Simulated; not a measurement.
# SbBO4, RPBE: a self-consistent calculation at fixed positions

Program: an electronic-structure code (development build), plane waves with its own PAW datasets. The cell is a known structure type with other elements put in, then strained and with its atoms displaced. It was generated, and needn't be a real material.

## Input

Lengths are in Å, energies in eV and positions fractional. Keys for the starting density, mixing and convergence are left out.

```yaml
crystal:
  lattice:
    - [0.010431, 4.601897, -0.117196]
    - [4.657571, 0.010431, -0.021493]
    - [2.350384, 2.395494, -3.682143]
  atoms:
    - { symbol: Sb, position: [0.997992, 0.997033, 0.996149] }
    - { symbol: B, position: [0.745776, 0.249668, 0.491188] }
    - { symbol: O, position: [0.40631, 0.297854, 0.70517] }
    - { symbol: O, position: [0.709313, 0.129285, 0.271458] }
    - { symbol: O, position: [0.888658, 0.982614, 0.705942] }
    - { symbol: O, position: [0.015036, 0.600404, 0.282574] }
kpoints:
  mp_grid: { grid: [5, 5, 5], shift: [0.0, 0.0, 0.5] }
magnetization:
  spin_polarized: false
scf:
  occupations: { method: cold, width: 0.1208 }
  lower_state_search: "off"
hamiltonian:
  pseudopotentials: { kind: paw }
  xc: rpbe
basis:
  ecutwfc: 420
```

## Result

- Free energy: -8924.4774 eV per cell, -1487.4129 eV per atom (its zero depends on the PAW datasets)
- Energy extrapolated to zero smearing: -8924.4774 eV per cell
- Valence electrons: 42
- k-points at the start of the run: 63
- Spin: not polarised

Electrons near each atom are the smooth valence density's integral over a sphere (radii in Å: Sb 1.40, B 1.15, O 0.95). The spheres may overlap, only waves up to 11 Å⁻¹ are summed, and the values aren't ionic charges.

| Atom | Electrons |
|---|---|
| Sb 1 | 15.40 |
| B 2 | 4.27 |
| O 3 | 6.02 |
| O 4 | 5.98 |
| O 5 | 5.88 |
| O 6 | 5.94 |

Long-wave Fourier components of the smooth valence density, as its integral over the cell times exp(-iG·r), in electrons:

| h k l | d, Å | Re | Im |
|---|---|---|---|
| 1 0 1 | 3.969 | 13.7 | -5.94 |
| 0 1 1 | 3.930 | 13.0 | 7.13 |
| 0 1 0 | 3.898 | 13.2 | -6.39 |
| 1 0 0 | 3.793 | 13.5 | 6.51 |
| 0 0 1 | 3.609 | 4.01 | -0.07 |
| 1 1 1 | 3.279 | 7.34 | -0.14 |
| 1 -1 0 | 3.265 | 7.46 | -0.60 |
| 1 1 2 | 2.479 | 9.10 | -12.0 |
| 1 -1 1 | 2.457 | 7.76 | 13.2 |
| 1 -1 -1 | 2.387 | 7.12 | -12.4 |
| 1 1 0 | 2.378 | 8.54 | 12.4 |
| 0 2 1 | 2.329 | -2.43 | 0.51 |
| 2 0 1 | 2.299 | -2.28 | 0.49 |
| 1 0 2 | 2.177 | 3.73 | -1.04 |

This state isn't known to be the ground state.
